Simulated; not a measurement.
# Eu4Ga8, PBE: a self-consistent calculation at fixed positions

Program: an electronic-structure code (development build), plane waves with its own PAW datasets. The cell is a slab in vacuum. It was generated, and needn't be a real material.

## Input

Lengths are in Å, energies in eV and positions fractional. Keys for the starting density, mixing and convergence are left out.

```yaml
crystal:
  lattice:
    - [18.345969, 0.0, 0.0]
    - [0.005536, 4.217825, 0.0]
    - [0.0, 0.0, 20.19681448]
  atoms:
    - { symbol: Eu, position: [0.001015, 0.994952, 0.43099284] }
    - { symbol: Eu, position: [0.604788, 0.98616, 0.57914155] }
    - { symbol: Eu, position: [0.790981, 0.988933, 0.50037798] }
    - { symbol: Eu, position: [0.286941, 0.461072, 0.50059519] }
    - { symbol: Ga, position: [0.83306, 0.4575, 0.42085845] }
    - { symbol: Ga, position: [0.398924, 0.076655, 0.53783043] }
    - { symbol: Ga, position: [0.685925, 0.402809, 0.46153893] }
    - { symbol: Ga, position: [0.166456, 0.483549, 0.42199892] }
    - { symbol: Ga, position: [0.940784, 0.399705, 0.51940989] }
    - { symbol: Ga, position: [0.451081, 0.428427, 0.5726248] }
    - { symbol: Ga, position: [0.633148, 0.943445, 0.4314488] }
    - { symbol: Ga, position: [0.150462, 0.002268, 0.48377902] }
kpoints:
  mp_grid: { grid: [1, 4, 1], shift: [0.0, 0.0, 0.0] }
magnetization:
  spin_polarized: false
scf:
  occupations: { method: fermi_dirac }
  lower_state_search: "off"
hamiltonian:
  pseudopotentials: { kind: paw }
  xc: pbe
efield:
  axis: 3
  dipole_correction: true
  amplitude: 0.036
basis:
  ecutwfc: 420
```

## Result

- Free energy: -65295.5998 eV per cell, -5441.3000 eV per atom (its zero depends on the PAW datasets)
- Energy extrapolated to zero smearing: -65293.7635 eV per cell
- Valence electrons: 172
- k-points at the start of the run: 3
- Spin: not polarised

Electrons near each atom are the smooth valence density's integral over a sphere (radii in Å: Eu 1.40, Ga 1.40). The spheres may overlap, only waves up to 11 Å⁻¹ are summed, and the values aren't ionic charges.

| Atom | Electrons |
|---|---|
| Eu 1 | 14.75 |
| Eu 2 | 14.68 |
| Eu 3 | 14.87 |
| Eu 4 | 14.78 |
| Ga 5 | 11.90 |
| Ga 6 | 12.50 |
| Ga 7 | 12.22 |
| Ga 8 | 12.02 |
| Ga 9 | 11.82 |
| Ga 10 | 12.36 |
| Ga 11 | 12.01 |
| Ga 12 | 12.02 |

Long-wave Fourier components of the smooth valence density, as its integral over the cell times exp(-iG·r), in electrons:

| h k l | d, Å | Re | Im |
|---|---|---|---|
| 0 0 1 | 20.197 | -160 | -10.7 |
| 1 0 0 | 18.346 | -0.03 | 14.0 |
| 1 0 1 | 13.580 | 3.19 | -33.4 |
| 1 0 -1 | 13.580 | -4.85 | 9.22 |
| 0 0 2 | 10.098 | 127 | 18.7 |
| 2 0 0 | 9.173 | -11.3 | -6.21 |
| 1 0 2 | 8.847 | -4.52 | 43.3 |
| 1 0 -2 | 8.847 | 10.8 | -29.7 |
| 2 0 1 | 8.352 | 3.91 | 14.8 |
| 2 0 -1 | 8.352 | 20.8 | -6.54 |
| 2 0 2 | 6.790 | 1.17 | -17.4 |
| 2 0 -2 | 6.790 | -31.4 | 20.4 |
| 0 0 3 | 6.732 | -83.3 | -22.3 |
| 1 0 3 | 6.320 | 4.28 | -41.8 |

This state isn't known to be the ground state.
